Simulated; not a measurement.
# Co2Cl2O6N6, a composed functional: a self-consistent calculation at fixed positions

Program: an electronic-structure code (development build), plane waves with its own PAW datasets. The cell is a known structure type with other elements put in, at an estimated volume. It was generated, and needn't be a real material.

## Input

Lengths are in Å, energies in eV and positions fractional. Keys for the starting density, mixing and convergence are left out.

```yaml
crystal:
  lattice:
    - [7.13128188, 0.0, 0.0]
    - [-3.56564144, 6.17587302, 0.0]
    - [0.0, 0.0, 6.0075982]
  atoms:
    - { symbol: Co, position: [0.6667, 0.3333, 0.28987] }
    - { symbol: Co, position: [0.3334, 0.6667, 0.78987] }
    - { symbol: Cl, position: [0.6667, 0.3333, 0.6626] }
    - { symbol: Cl, position: [0.3334, 0.6667, 0.1626] }
    - { symbol: O, position: [0.8637, 0.7274, 0.0581] }
    - { symbol: O, position: [0.1363, 0.8637, 0.5581] }
    - { symbol: O, position: [0.2726, 0.1363, 0.0581] }
    - { symbol: O, position: [0.1363, 0.2726, 0.5581] }
    - { symbol: O, position: [0.8637, 0.1363, 0.0581] }
    - { symbol: O, position: [0.7274, 0.8637, 0.5581] }
    - { symbol: "N", position: [0.7935, 0.5869, 0.1828] }
    - { symbol: "N", position: [0.2066, 0.7935, 0.6828] }
    - { symbol: "N", position: [0.4131, 0.2066, 0.1828] }
    - { symbol: "N", position: [0.2065, 0.4131, 0.6828] }
    - { symbol: "N", position: [0.7934, 0.2065, 0.1828] }
    - { symbol: "N", position: [0.5869, 0.7934, 0.6828] }
kpoints:
  mp_grid: { grid: [3, 3, 3], shift: [0.0, 0.0, 0.0] }
magnetization:
  spin_polarized: false
scf:
  occupations: { method: fermi_dirac }
  lower_state_search: "off"
hamiltonian:
  pseudopotentials: { kind: paw }
  xc:
    exchange: { pbe: { weight: 1.0, kappa: 1.133, mu: 0.111 } }
    correlation: pbesol
basis:
  ecutwfc: 420
```

## Result

- Free energy: -17909.9216 eV per cell, -1119.3701 eV per atom (its zero depends on the PAW datasets)
- Energy extrapolated to zero smearing: -17909.7064 eV per cell
- Valence electrons: 114
- k-points at the start of the run: 14
- Spin: not polarised

Electrons near each atom are the smooth valence density's integral over a sphere (radii in Å: Co 1.39, Cl 1.28, O 0.95, N 1.02). The spheres may overlap, only waves up to 11 Å⁻¹ are summed, and the values aren't ionic charges.

| Atom | Electrons |
|---|---|
| Co 1 | 18.55 |
| Co 2 | 18.55 |
| Cl 3 | 6.22 |
| Cl 4 | 6.22 |
| O 5 | 6.04 |
| O 6 | 6.04 |
| O 7 | 6.04 |
| O 8 | 6.04 |
| O 9 | 6.04 |
| O 10 | 6.04 |
| N 11 | 5.81 |
| N 12 | 5.81 |
| N 13 | 5.81 |
| N 14 | 5.81 |
| N 15 | 5.81 |
| N 16 | 5.81 |

Long-wave Fourier components of the smooth valence density, as its integral over the cell times exp(-iG·r), in electrons:

| h k l | d, Å | Re | Im |
|---|---|---|---|
| 0 1 0 | 6.176 | -11.6 | 0.00 |
| 1 -1 0 | 6.176 | -11.6 | 0.01 |
| 1 0 0 | 6.176 | -11.6 | 0.01 |
| 0 1 1 | 4.306 | -28.6 | 1.41 |
| 0 1 -1 | 4.306 | 28.6 | 1.41 |
| 1 -1 1 | 4.306 | -28.6 | 1.41 |
| 1 -1 -1 | 4.306 | 28.6 | 1.40 |
| 1 0 1 | 4.306 | 28.6 | -1.41 |
| 1 0 -1 | 4.306 | -28.6 | -1.40 |
| 1 -2 0 | 3.566 | 26.2 | -0.01 |
| 1 1 0 | 3.566 | 26.2 | -0.01 |
| 2 -1 0 | 3.566 | 26.2 | -0.02 |
| 0 2 0 | 3.088 | -35.1 | 0.00 |
| 2 -2 0 | 3.088 | -35.1 | 0.01 |

This state isn't known to be the ground state.
